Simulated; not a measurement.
# Ni, r2SCAN: a self-consistent calculation at fixed positions

Program: an electronic-structure code (development build), plane waves with its own PAW datasets. The cell is a known structure type with other elements put in, then strained and with its atoms displaced. It was generated, and needn't be a real material.

## Input

Lengths are in Å, energies in eV and positions fractional. Keys for the starting density, mixing and convergence are left out.

```yaml
crystal:
  lattice:
    - [0.055602, 1.808999, 1.7607]
    - [1.816666, 0.077415, 1.738887]
    - [1.788924, 1.759445, 0.105157]
  atoms:
    - { symbol: Ni, position: [0.022702, 0.961974, 0.971203] }
kpoints:
  mp_grid: { grid: [9, 9, 9], shift: [0.0, 0.5, 0.5] }
magnetization:
  spin_polarized: true
scf:
  occupations: { method: fermi_dirac }
hamiltonian:
  pseudopotentials: { kind: paw }
  xc: r2scan
basis:
  ecutwfc: 500
```

## Result

- Free energy: -5845.2670 eV per cell, -5845.2670 eV per atom (its zero depends on the PAW datasets)
- Energy extrapolated to zero smearing: -5845.2478 eV per cell
- Valence electrons: 18
- k-points at the start of the run: 365
- Spin: collinear
- Total spin moment of the cell: about 0.7 μB

Electrons near each atom are the smooth valence density's integral over a sphere (radii in Å: Ni 1.38). The spheres may overlap, only waves up to 11 Å⁻¹ are summed, and the values aren't ionic charges. The spin moments are the program's own, from other spheres that don't overlap.

| Atom | Electrons | Spin moment, μB |
|---|---|---|
| Ni 1 | 18.06 | 0.77 |

Long-wave Fourier components of the smooth valence density, as its integral over the cell times exp(-iG·r), in electrons:

| h k l | d, Å | Re | Im |
|---|---|---|---|
| 1 1 1 | 2.100 | 10.5 | 2.97 |
| 1 0 0 | 2.013 | 10.4 | -1.49 |
| 0 1 0 | 1.977 | 10.1 | 2.45 |
| 0 0 1 | 1.934 | 9.99 | 1.83 |
| 0 1 1 | 1.773 | 8.58 | 3.83 |
| 1 0 1 | 1.742 | 9.22 | 0.35 |
| 1 1 0 | 1.692 | 8.92 | 0.86 |
| 2 1 1 | 1.261 | 6.07 | 0.82 |
| 1 2 1 | 1.254 | 5.28 | 3.00 |
| 1 1 2 | 1.251 | 5.42 | 2.67 |
| 1 -1 0 | 1.234 | 5.49 | -2.20 |
| 1 0 -1 | 1.196 | 5.31 | -1.78 |
| 0 1 -1 | 1.172 | 5.39 | 0.31 |
| 1 2 2 | 1.089 | 3.59 | 3.00 |

This state isn't known to be the ground state.
